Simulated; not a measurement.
# Ba2Fe4S6, r2SCAN: a self-consistent calculation at fixed positions

Program: an electronic-structure code (development build), plane waves with its own PAW datasets. The cell is strained, with displaced atoms. It was generated, and needn't be a real material.

## Input

Lengths are in Å, energies in eV and positions fractional. Keys for the starting density, mixing and convergence are left out.

```yaml
crystal:
  lattice:
    - [4.410017, 5.615289, -0.027512]
    - [4.447755, -5.644834, -0.045519]
    - [0.043951, -0.008484, -5.312547]
  atoms:
    - { symbol: Ba, position: [0.688975, 0.301034, 0.745813] }
    - { symbol: Ba, position: [0.288709, 0.671977, 0.248624] }
    - { symbol: Fe, position: [0.86257, 0.857926, 0.982498] }
    - { symbol: Fe, position: [0.151646, 0.140378, 0.501039] }
    - { symbol: Fe, position: [0.166448, 0.139966, 0.98622] }
    - { symbol: Fe, position: [0.842806, 0.8453, 0.480187] }
    - { symbol: S, position: [0.572714, 0.840445, 0.737712] }
    - { symbol: S, position: [0.399636, 0.170344, 0.274634] }
    - { symbol: S, position: [0.804031, 0.573527, 0.260699] }
    - { symbol: S, position: [0.170949, 0.442265, 0.748453] }
    - { symbol: S, position: [0.108623, 0.87961, 0.733199] }
    - { symbol: S, position: [0.904203, 0.134964, 0.26217] }
kpoints:
  mp_grid: { grid: [3, 3, 4], shift: [0.0, 0.5, 0.5] }
magnetization:
  spin_polarized: false
scf:
  occupations: { method: fermi_dirac }
  lower_state_search: "off"
hamiltonian:
  pseudopotentials: { kind: paw }
  xc: r2scan
basis:
  ecutwfc: 500
```

## Result

- Free energy: -35316.2630 eV per cell, -2943.0219 eV per atom (its zero depends on the PAW datasets)
- Energy extrapolated to zero smearing: -35316.1176 eV per cell
- Valence electrons: 120
- k-points at the start of the run: 18
- Spin: not polarised

Electrons near each atom are the smooth valence density's integral over a sphere (radii in Å: Ba 1.40, Fe 1.40, S 1.32). The spheres may overlap, only waves up to 11 Å⁻¹ are summed, and the values aren't ionic charges.

| Atom | Electrons |
|---|---|
| Ba 1 | 7.30 |
| Ba 2 | 7.31 |
| Fe 3 | 15.77 |
| Fe 4 | 16.23 |
| Fe 5 | 15.84 |
| Fe 6 | 15.90 |
| S 7 | 5.29 |
| S 8 | 5.49 |
| S 9 | 5.33 |
| S 10 | 5.27 |
| S 11 | 5.64 |
| S 12 | 5.49 |

Long-wave Fourier components of the smooth valence density, as its integral over the cell times exp(-iG·r), in electrons:

| h k l | d, Å | Re | Im |
|---|---|---|---|
| 0 1 0 | 6.984 | 33.4 | 0.40 |
| 1 0 0 | 6.939 | 32.7 | -2.38 |
| 1 -1 0 | 5.630 | 47.9 | -3.36 |
| 0 0 1 | 5.312 | -2.44 | 1.23 |
| 1 1 0 | 4.428 | -10.1 | 0.56 |
| 0 1 1 | 4.259 | 2.08 | 1.70 |
| 1 0 1 | 4.240 | -0.63 | -1.78 |
| 0 1 -1 | 4.198 | -1.65 | -2.19 |
| 1 0 -1 | 4.196 | 1.44 | -1.58 |
| 1 -1 -1 | 3.870 | 0.55 | -0.19 |
| 1 -1 1 | 3.858 | -1.04 | -1.99 |
| 0 2 0 | 3.492 | -16.4 | -1.96 |
| 2 0 0 | 3.470 | -23.2 | -0.11 |
| 1 -2 0 | 3.464 | 39.0 | -3.51 |

This state isn't known to be the ground state.
